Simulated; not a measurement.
# Cd4Ni2, r2SCAN: a self-consistent calculation at fixed positions

Program: an electronic-structure code (development build), plane waves with its own PAW datasets. The cell is a known structure type with other elements put in, then strained and with its atoms displaced. It was generated, and needn't be a real material.

## Input

Lengths are in Å, energies in eV and positions fractional. Keys for the starting density, mixing and convergence are left out.

```yaml
crystal:
  lattice:
    - [-0.010109, -0.009305, 5.394659]
    - [3.384952, -3.366217, 2.696823]
    - [3.452825, 3.423981, -2.709553]
  atoms:
    - { symbol: Cd, position: [0.678317, 0.444314, 0.900715] }
    - { symbol: Cd, position: [0.272522, 0.090398, 0.564685] }
    - { symbol: Cd, position: [0.371533, 0.496577, 0.200021] }
    - { symbol: Cd, position: [0.877263, 0.877853, 0.465148] }
    - { symbol: Ni, position: [0.253306, 0.035794, 0.999971] }
    - { symbol: Ni, position: [0.694778, 0.037055, 0.967912] }
kpoints:
  mp_grid: { grid: [4, 4, 4], shift: [0.0, 0.0, 0.5] }
magnetization:
  spin_polarized: false
scf:
  occupations: { method: fermi_dirac }
  lower_state_search: "off"
hamiltonian:
  pseudopotentials: { kind: paw }
  xc: r2scan
basis:
  ecutwfc: 500
```

## Result

- Free energy: -44761.0774 eV per cell, -7460.1796 eV per atom (its zero depends on the PAW datasets)
- Energy extrapolated to zero smearing: -44761.0383 eV per cell
- Valence electrons: 116
- k-points at the start of the run: 32
- Spin: not polarised

Electrons near each atom are the smooth valence density's integral over a sphere (radii in Å: Cd 1.40, Ni 1.38). The spheres may overlap, only waves up to 11 Å⁻¹ are summed, and the values aren't ionic charges.

| Atom | Electrons |
|---|---|
| Cd 1 | 18.83 |
| Cd 2 | 18.92 |
| Cd 3 | 18.68 |
| Cd 4 | 18.71 |
| Ni 5 | 17.45 |
| Ni 6 | 17.83 |

Long-wave Fourier components of the smooth valence density, as its integral over the cell times exp(-iG·r), in electrons:

| h k l | d, Å | Re | Im |
|---|---|---|---|
| 0 0 1 | 4.856 | 18.8 | 0.07 |
| 0 1 0 | 4.774 | 25.0 | -10.8 |
| 1 0 -1 | 4.243 | -10.1 | 8.63 |
| 1 1 -1 | 4.228 | -6.71 | -1.65 |
| 1 1 0 | 4.228 | 6.91 | 4.90 |
| 1 0 0 | 4.214 | -14.5 | -2.77 |
| 0 1 1 | 3.418 | -0.69 | -2.10 |
| 0 1 -1 | 3.390 | -17.8 | -24.6 |
| 2 1 -1 | 2.697 | 14.7 | -11.8 |
| 1 0 -2 | 2.676 | 40.8 | 5.20 |
| 1 1 -2 | 2.666 | -9.95 | -15.0 |
| 1 1 1 | 2.665 | 29.7 | -13.9 |
| 1 0 1 | 2.655 | -29.2 | 9.54 |
| 1 -1 -1 | 2.645 | -34.9 | 10.6 |

This state isn't known to be the ground state.
